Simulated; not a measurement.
# In8Pt2Yb2, r2SCAN: a self-consistent calculation at fixed positions

Program: an electronic-structure code (development build), plane waves with its own PAW datasets. The cell is a slab in vacuum. It was generated, and needn't be a real material.

## Input

Lengths are in Å, energies in eV and positions fractional. Keys for the starting density, mixing and convergence are left out.

```yaml
crystal:
  lattice:
    - [8.59686, 0.0, 0.0]
    - [1.110997, -8.680703, 0.0]
    - [0.0, 0.0, 16.741804]
  atoms:
    - { symbol: In, position: [0.084789, 0.219479, 0.192005] }
    - { symbol: In, position: [0.045175, 0.600791, 0.084923] }
    - { symbol: Pt, position: [0.549006, 0.466993, 0.202308] }
    - { symbol: Pt, position: [0.632445, 0.967133, 0.193194] }
    - { symbol: In, position: [0.427686, 0.212153, 0.146162] }
    - { symbol: In, position: [0.687951, 0.668787, 0.119093] }
    - { symbol: In, position: [0.658921, 0.980921, 0.027423] }
    - { symbol: In, position: [0.39508, 0.518367, 0.054008] }
    - { symbol: Yb, position: [0.776056, 0.324429, 0.059916] }
    - { symbol: Yb, position: [0.301016, 0.871494, 0.11202] }
    - { symbol: In, position: [0.136616, 0.263714, 0.017128] }
    - { symbol: In, position: [0.941458, 0.924543, 0.16031] }
kpoints:
  mp_grid: { grid: [2, 2, 1], shift: [0.5, 0.5, 0.0] }
magnetization:
  spin_polarized: false
scf:
  occupations: { method: fermi_dirac }
  lower_state_search: standard
hamiltonian:
  pseudopotentials: { kind: paw }
  xc: r2scan
basis:
  ecutwfc: 500
```

## Result

- Free energy: -97576.4796 eV per cell, -8131.3733 eV per atom (its zero depends on the PAW datasets)
- Energy extrapolated to zero smearing: -97576.2921 eV per cell
- Valence electrons: 188
- k-points at the start of the run: 2
- Spin: not polarised

Electrons near each atom are the smooth valence density's integral over a sphere (radii in Å: In 1.40, Pt 1.40, Yb 1.40). The spheres may overlap, only waves up to 11 Å⁻¹ are summed, and the values aren't ionic charges.

| Atom | Electrons |
|---|---|
| In 1 | 11.36 |
| In 2 | 11.35 |
| Pt 3 | 16.88 |
| Pt 4 | 16.90 |
| In 5 | 11.46 |
| In 6 | 11.45 |
| In 7 | 11.37 |
| In 8 | 11.40 |
| Yb 9 | 21.94 |
| Yb 10 | 21.93 |
| In 11 | 11.37 |
| In 12 | 11.43 |

Long-wave Fourier components of the smooth valence density, as its integral over the cell times exp(-iG·r), in electrons:

| h k l | d, Å | Re | Im |
|---|---|---|---|
| 0 0 1 | 16.742 | 128 | -113 |
| 0 1 0 | 8.681 | 4.63 | -13.5 |
| 1 0 0 | 8.527 | -21.3 | 12.8 |
| 0 0 2 | 8.371 | 15.0 | -125 |
| 0 1 1 | 7.706 | -4.00 | -18.1 |
| 0 1 -1 | 7.706 | 0.85 | -1.34 |
| 1 0 1 | 7.598 | 0.34 | 25.4 |
| 1 0 -1 | 7.598 | -17.2 | -12.8 |
| 1 1 0 | 6.510 | 6.31 | -9.40 |
| 1 1 1 | 6.068 | -0.23 | -14.6 |
| 1 1 -1 | 6.068 | 8.56 | -2.88 |
| 0 1 2 | 6.026 | -10.3 | -12.5 |
| 0 1 -2 | 6.026 | -17.5 | -1.47 |
| 1 0 2 | 5.974 | 17.0 | 12.0 |

This state isn't known to be the ground state.
